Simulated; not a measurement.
# Fe2Cl2O2, B3LYP: a self-consistent calculation at fixed positions

Program: an electronic-structure code (development build), plane waves with its own PAW datasets. The cell is strained, with displaced atoms. It was generated, and needn't be a real material.

## Input

Lengths are in Å, energies in eV and positions fractional. Keys for the starting density, mixing and convergence are left out.

```yaml
crystal:
  lattice:
    - [3.66315, -0.003772, 0.021505]
    - [-0.0079, 7.65292, -0.035316]
    - [0.018786, -0.014729, 3.19518]
  atoms:
    - { symbol: Fe, position: [0.187784, 0.11661, 0.737292], spin: 4.0 }
    - { symbol: Fe, position: [0.673993, 0.899673, 0.248152], spin: -4.0 }
    - { symbol: Cl, position: [0.192356, 0.332036, 0.192421] }
    - { symbol: Cl, position: [0.677543, 0.674782, 0.707251] }
    - { symbol: O, position: [0.297846, 0.971937, 0.306543] }
    - { symbol: O, position: [0.795011, 0.028987, 0.740138] }
kpoints:
  mp_grid: { grid: [5, 3, 6], shift: [0, 0, 0] }
magnetization:
  spin_polarized: true
scf:
  occupations: { method: gaussian, width: 0.0994 }
hamiltonian:
  pseudopotentials: { kind: paw }
  xc: b3lyp
basis:
  ecutwfc: 420
```

## Result

- Free energy: -12279.6547 eV per cell, -2046.6091 eV per atom (its zero depends on the PAW datasets)
- Energy extrapolated to zero smearing: -12279.6547 eV per cell
- Valence electrons: 58
- k-points at the start of the run: 46
- Spin: collinear
- Total spin moment of the cell: about 0.0 μB

Electrons near each atom are the smooth valence density's integral over a sphere (radii in Å: Fe 1.40, Cl 1.28, O 0.95). The spheres may overlap, only waves up to 11 Å⁻¹ are summed, and the values aren't ionic charges. The spin moments are the program's own, from other spheres that don't overlap.

| Atom | Electrons | Spin moment, μB |
|---|---|---|
| Fe 1 | 17.11 | 3.20 |
| Fe 2 | 17.45 | -3.01 |
| Cl 3 | 6.34 | 0.17 |
| Cl 4 | 6.30 | -0.17 |
| O 5 | 6.19 | -0.12 |
| O 6 | 6.05 | 0.10 |

Long-wave Fourier components of the smooth valence density, as its integral over the cell times exp(-iG·r), in electrons:

| h k l | d, Å | Re | Im |
|---|---|---|---|
| 0 1 0 | 7.653 | 28.4 | -1.06 |
| 0 2 0 | 3.826 | 9.48 | -0.40 |
| 1 0 0 | 3.663 | -1.43 | -0.58 |
| 1 -1 0 | 3.307 | 17.2 | 10.1 |
| 1 1 0 | 3.301 | -19.3 | -8.91 |
| 0 0 1 | 3.195 | -2.37 | 0.39 |
| 0 1 -1 | 2.958 | -12.2 | -1.11 |
| 0 1 1 | 2.939 | 7.11 | -1.88 |
| 1 -2 0 | 2.649 | 10.4 | 9.27 |
| 1 2 0 | 2.643 | -12.2 | -5.85 |
| 0 3 0 | 2.551 | 3.11 | 1.02 |
| 0 2 -1 | 2.464 | -27.6 | 3.78 |
| 0 2 1 | 2.441 | 24.1 | -0.21 |
| 1 0 1 | 2.422 | 6.99 | 9.15 |

This state isn't known to be the ground state. A hybrid can settle in a wrong state on a partly filled d or f shell, so these values are doubtful.
